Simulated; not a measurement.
# Se2NdRb, a composed functional: a self-consistent calculation at fixed positions

Program: an electronic-structure code (development build), plane waves with its own PAW datasets. The cell is strained, with displaced atoms. It was generated, and needn't be a real material.

## Input

Lengths are in Å, energies in eV and positions fractional. Keys for the starting density, mixing and convergence are left out.

```yaml
crystal:
  lattice:
    - [2.099277, 3.640647, 0.053745]
    - [-2.19753, 3.697373, 0.02921]
    - [0.077529, -2.358595, 7.845682]
  atoms:
    - { symbol: Se, position: [0.254977, 0.207335, 0.692523] }
    - { symbol: Se, position: [0.816117, 0.762583, 0.313608] }
    - { symbol: Nd, position: [0.542546, 0.497664, 0.506783] }
    - { symbol: Rb, position: [0.018614, 0.994878, 0.021894] }
kpoints:
  mp_grid: { grid: [5, 5, 3], shift: [0.0, 0.0, 0.5] }
magnetization:
  spin_polarized: false
scf:
  occupations: { method: fermi_dirac, width: 0.1385 }
  lower_state_search: "off"
hamiltonian:
  pseudopotentials: { kind: paw }
  xc: { exchange: { slater: 0.32, rpbe: 0.68 }, correlation: lyp }
basis:
  ecutwfc: 420
```

## Result

- Free energy: -21348.7408 eV per cell, -5337.1852 eV per atom (its zero depends on the PAW datasets)
- Energy extrapolated to zero smearing: -21348.2739 eV per cell
- Valence electrons: 55
- k-points at the start of the run: 38
- Spin: not polarised

Electrons near each atom are the smooth valence density's integral over a sphere (radii in Å: Se 1.40, Nd 1.40, Rb 1.40). The spheres may overlap, only waves up to 11 Å⁻¹ are summed, and the values aren't ionic charges.

| Atom | Electrons |
|---|---|
| Se 1 | 15.15 |
| Se 2 | 15.16 |
| Nd 3 | 11.53 |
| Rb 4 | 7.46 |

Long-wave Fourier components of the smooth valence density, as its integral over the cell times exp(-iG·r), in electrons:

| h k l | d, Å | Re | Im |
|---|---|---|---|
| 0 0 1 | 7.871 | -15.7 | -0.33 |
| 0 0 2 | 3.936 | -4.59 | -1.51 |
| 0 1 0 | 3.705 | 1.34 | 0.47 |
| 1 0 0 | 3.632 | 1.97 | 0.49 |
| 1 1 -1 | 3.611 | -2.32 | 1.89 |
| 0 1 -1 | 3.573 | -10.7 | -1.40 |
| 1 1 0 | 3.525 | -9.80 | 0.51 |
| 1 0 -1 | 3.478 | -10.6 | 3.15 |
| 0 1 1 | 3.167 | 30.7 | 0.80 |
| 1 0 1 | 3.143 | 29.3 | -7.78 |
| 1 1 -2 | 3.084 | 31.5 | -2.18 |
| 0 1 -2 | 2.935 | 9.35 | 2.17 |
| 1 1 1 | 2.929 | 12.3 | -1.17 |
| 1 0 -2 | 2.865 | 9.01 | -0.37 |

This state isn't known to be the ground state.
